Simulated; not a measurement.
# Cd2H4O8, a composed functional: a self-consistent calculation at fixed positions

Program: an electronic-structure code (development build), plane waves with its own PAW datasets. The cell is a known structure type with other elements put in, then strained and with its atoms displaced. It was generated, and needn't be a real material.

## Input

Lengths are in Å, energies in eV and positions fractional. Keys for the starting density, mixing and convergence are left out.

```yaml
crystal:
  lattice:
    - [0.131412, 4.052421, 4.054065]
    - [4.032037, 0.140599, 4.044878]
    - [4.050908, 4.062105, 0.121728]
  atoms:
    - { symbol: Cd, position: [0.954065, 0.018586, 0.022485] }
    - { symbol: Cd, position: [0.216528, 0.301182, 0.269257] }
    - { symbol: H, position: [0.57905, 0.664356, 0.633677] }
    - { symbol: H, position: [0.138561, 0.601705, 0.671885] }
    - { symbol: H, position: [0.61164, 0.59222, 0.133511] }
    - { symbol: H, position: [0.671447, 0.082148, 0.605544] }
    - { symbol: O, position: [0.413369, 0.38412, 0.344006] }
    - { symbol: O, position: [0.40928, 0.837941, 0.859714] }
    - { symbol: O, position: [0.423829, 0.409871, 0.809873] }
    - { symbol: O, position: [0.831086, 0.453112, 0.852849] }
    - { symbol: O, position: [0.807479, 0.351902, 0.414555] }
    - { symbol: O, position: [0.894009, 0.863637, 0.852171] }
    - { symbol: O, position: [0.465119, 0.794571, 0.408542] }
    - { symbol: O, position: [0.915102, 0.862736, 0.410482] }
kpoints:
  mp_grid: { grid: [4, 4, 4], shift: [0.5, 0.5, 0.5] }
magnetization:
  spin_polarized: false
scf:
  occupations: { method: fermi_dirac }
  lower_state_search: "off"
hamiltonian:
  pseudopotentials: { kind: paw }
  xc:
    exchange: { pbe: { weight: 1.0, kappa: 1.24, mu: 0.1316 } }
    correlation: { pbe: { weight: 1.0, beta: 0.0454 } }
basis:
  ecutwfc: 420
```

## Result

- Free energy: -20914.7880 eV per cell, -1493.9134 eV per atom (its zero depends on the PAW datasets)
- Energy extrapolated to zero smearing: -20914.5596 eV per cell
- Valence electrons: 92
- k-points at the start of the run: 32
- Spin: not polarised

Electrons near each atom are the smooth valence density's integral over a sphere (radii in Å: Cd 1.40, H 0.66, O 0.95). The spheres may overlap, only waves up to 11 Å⁻¹ are summed, and the values aren't ionic charges.

| Atom | Electrons |
|---|---|
| Cd 1 | 19.69 |
| Cd 2 | 19.62 |
| H 3 | 0.46 |
| H 4 | 0.34 |
| H 5 | 0.36 |
| H 6 | 0.36 |
| O 7 | 5.60 |
| O 8 | 5.36 |
| O 9 | 5.34 |
| O 10 | 5.40 |
| O 11 | 5.41 |
| O 12 | 5.46 |
| O 13 | 5.33 |
| O 14 | 5.48 |

Long-wave Fourier components of the smooth valence density, as its integral over the cell times exp(-iG·r), in electrons:

| h k l | d, Å | Re | Im |
|---|---|---|---|
| 1 1 1 | 4.752 | 17.7 | 13.7 |
| 0 0 1 | 4.563 | 8.65 | -12.9 |
| 1 0 0 | 4.547 | 12.4 | -4.22 |
| 0 1 0 | 4.534 | 4.78 | -10.9 |
| 1 1 0 | 3.986 | 6.58 | 4.44 |
| 1 0 1 | 3.983 | 0.22 | -0.25 |
| 0 1 1 | 3.973 | -2.58 | 2.92 |
| 1 1 2 | 2.866 | 25.2 | -6.71 |
| 2 1 1 | 2.864 | 23.7 | -3.56 |
| 1 2 1 | 2.853 | 23.4 | -5.93 |
| 1 0 -1 | 2.776 | 24.7 | 7.03 |
| 0 1 -1 | 2.773 | 27.2 | -0.57 |
| 1 -1 0 | 2.762 | 25.8 | 10.1 |
| 2 1 2 | 2.454 | 6.26 | -2.43 |

This state isn't known to be the ground state.
